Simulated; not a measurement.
# LaS2Rb, PBE: a self-consistent calculation at fixed positions

Program: an electronic-structure code (development build), plane waves with its own PAW datasets. The cell is strained, with displaced atoms. It was generated, and needn't be a real material.

## Input

Lengths are in Å, energies in eV and positions fractional. Keys for the starting density, mixing and convergence are left out.

```yaml
crystal:
  lattice:
    - [4.332654, 0.062686, 0.005129]
    - [-2.112039, 3.727856, -0.011708]
    - [-2.139105, 1.202939, 7.701397]
  atoms:
    - { symbol: La, position: [0.486936, 0.494203, 0.494859] }
    - { symbol: S, position: [0.308922, 0.812993, 0.680764] }
    - { symbol: S, position: [0.76363, 0.236955, 0.282905] }
    - { symbol: Rb, position: [0.027363, 0.991156, 0.977816] }
kpoints:
  mp_grid: { grid: [5, 5, 3], shift: [0.5, 0.0, 0.0] }
magnetization:
  spin_polarized: false
scf:
  occupations: { method: fermi_dirac, width: 0.0562 }
  lower_state_search: "off"
hamiltonian:
  pseudopotentials: { kind: paw }
  xc: pbe
basis:
  ecutwfc: 420
```

## Result

- Free energy: -11328.9604 eV per cell, -2832.2401 eV per atom (its zero depends on the PAW datasets)
- Energy extrapolated to zero smearing: -11328.9604 eV per cell
- Valence electrons: 32
- k-points at the start of the run: 38
- Spin: not polarised

Electrons near each atom are the smooth valence density's integral over a sphere (radii in Å: La 1.40, S 1.32, Rb 1.40). The spheres may overlap, only waves up to 11 Å⁻¹ are summed, and the values aren't ionic charges.

| Atom | Electrons |
|---|---|
| La 1 | 8.17 |
| S 2 | 5.40 |
| S 3 | 5.30 |
| Rb 4 | 7.47 |

Long-wave Fourier components of the smooth valence density, as its integral over the cell times exp(-iG·r), in electrons:

| h k l | d, Å | Re | Im |
|---|---|---|---|
| 0 0 1 | 7.707 | -4.87 | 0.34 |
| 0 0 2 | 3.853 | 4.90 | 0.47 |
| 1 0 0 | 3.750 | -1.25 | -1.14 |
| 0 1 0 | 3.712 | 1.62 | -0.18 |
| 1 -1 -1 | 3.657 | 1.18 | -2.24 |
| 1 0 -1 | 3.611 | 4.14 | 0.85 |
| 0 1 1 | 3.569 | 3.15 | 1.66 |
| 1 -1 0 | 3.534 | 3.13 | -0.40 |
| 1 0 1 | 3.175 | 14.7 | -0.34 |
| 0 1 -1 | 3.158 | 13.6 | -1.71 |
| 1 -1 -2 | 3.114 | 12.8 | -3.67 |
| 1 0 -2 | 2.937 | 3.05 | -3.47 |
| 0 1 2 | 2.909 | 1.99 | 1.06 |
| 1 -1 1 | 2.899 | 2.24 | -0.58 |

This state isn't known to be the ground state.
